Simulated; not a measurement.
# H4Br4, PBE: a self-consistent calculation at fixed positions

Program: an electronic-structure code (development build), plane waves with its own PAW datasets. The cell is strained, with displaced atoms. It was generated, and needn't be a real material.

## Input

Lengths are in Å, energies in eV and positions fractional. Keys for the starting density, mixing and convergence are left out.

```yaml
crystal:
  lattice:
    - [-2.792457, 0.009305, 2.773589]
    - [2.813578, -5.436589, 2.776101]
    - [2.853391, 5.495011, 2.853132]
  atoms:
    - { symbol: H, position: [0.004002, 0.007973, 0.987156] }
    - { symbol: H, position: [0.999368, 0.51062, 0.495125] }
    - { symbol: H, position: [0.484433, 0.001965, 0.505301] }
    - { symbol: H, position: [0.520296, 0.51259, 0.003911] }
    - { symbol: Br, position: [0.031366, 0.237661, 0.742774] }
    - { symbol: Br, position: [0.006247, 0.76681, 0.251456] }
    - { symbol: Br, position: [0.49698, 0.246259, 0.241602] }
    - { symbol: Br, position: [0.5085, 0.747437, 0.75981] }
kpoints:
  mp_grid: { grid: [5, 3, 3], shift: [0.0, 0.0, 0.0] }
magnetization:
  spin_polarized: false
scf:
  occupations: { method: fermi_dirac }
  lower_state_search: "off"
hamiltonian:
  pseudopotentials: { kind: paw }
  xc: pbe
basis:
  ecutwfc: 420
```

## Result

- Free energy: -11187.5030 eV per cell, -1398.4379 eV per atom (its zero depends on the PAW datasets)
- Energy extrapolated to zero smearing: -11187.4469 eV per cell
- Valence electrons: 32
- k-points at the start of the run: 23
- Spin: not polarised

Electrons near each atom are the smooth valence density's integral over a sphere (radii in Å: H 0.66, Br 1.40). The spheres may overlap, only waves up to 11 Å⁻¹ are summed, and the values aren't ionic charges.

| Atom | Electrons |
|---|---|
| H 1 | 0.34 |
| H 2 | 0.34 |
| H 3 | 0.34 |
| H 4 | 0.34 |
| Br 5 | 5.79 |
| Br 6 | 5.79 |
| Br 7 | 5.79 |
| Br 8 | 5.79 |

Long-wave Fourier components of the smooth valence density, as its integral over the cell times exp(-iG·r), in electrons:

| h k l | d, Å | Re | Im |
|---|---|---|---|
| 0 0 1 | 6.495 | 0.34 | 0.03 |
| 0 1 0 | 6.404 | 1.09 | 0.05 |
| 0 1 -1 | 5.465 | 0.01 | 0.44 |
| 0 1 1 | 3.993 | -0.04 | 0.01 |
| 1 0 0 | 3.936 | -0.07 | -0.83 |
| 1 0 -1 | 3.370 | -0.87 | 0.17 |
| 1 -1 0 | 3.365 | 1.39 | -0.24 |
| 1 0 1 | 3.362 | -0.28 | 0.10 |
| 1 1 0 | 3.341 | -0.19 | -0.15 |
| 0 1 -2 | 3.334 | 0.50 | 0.03 |
| 0 2 -1 | 3.296 | -1.37 | -0.05 |
| 0 0 2 | 3.248 | -10.7 | -0.11 |
| 0 2 0 | 3.202 | -10.4 | -0.33 |
| 1 -1 1 | 3.201 | -10.4 | 0.94 |

This state isn't known to be the ground state.
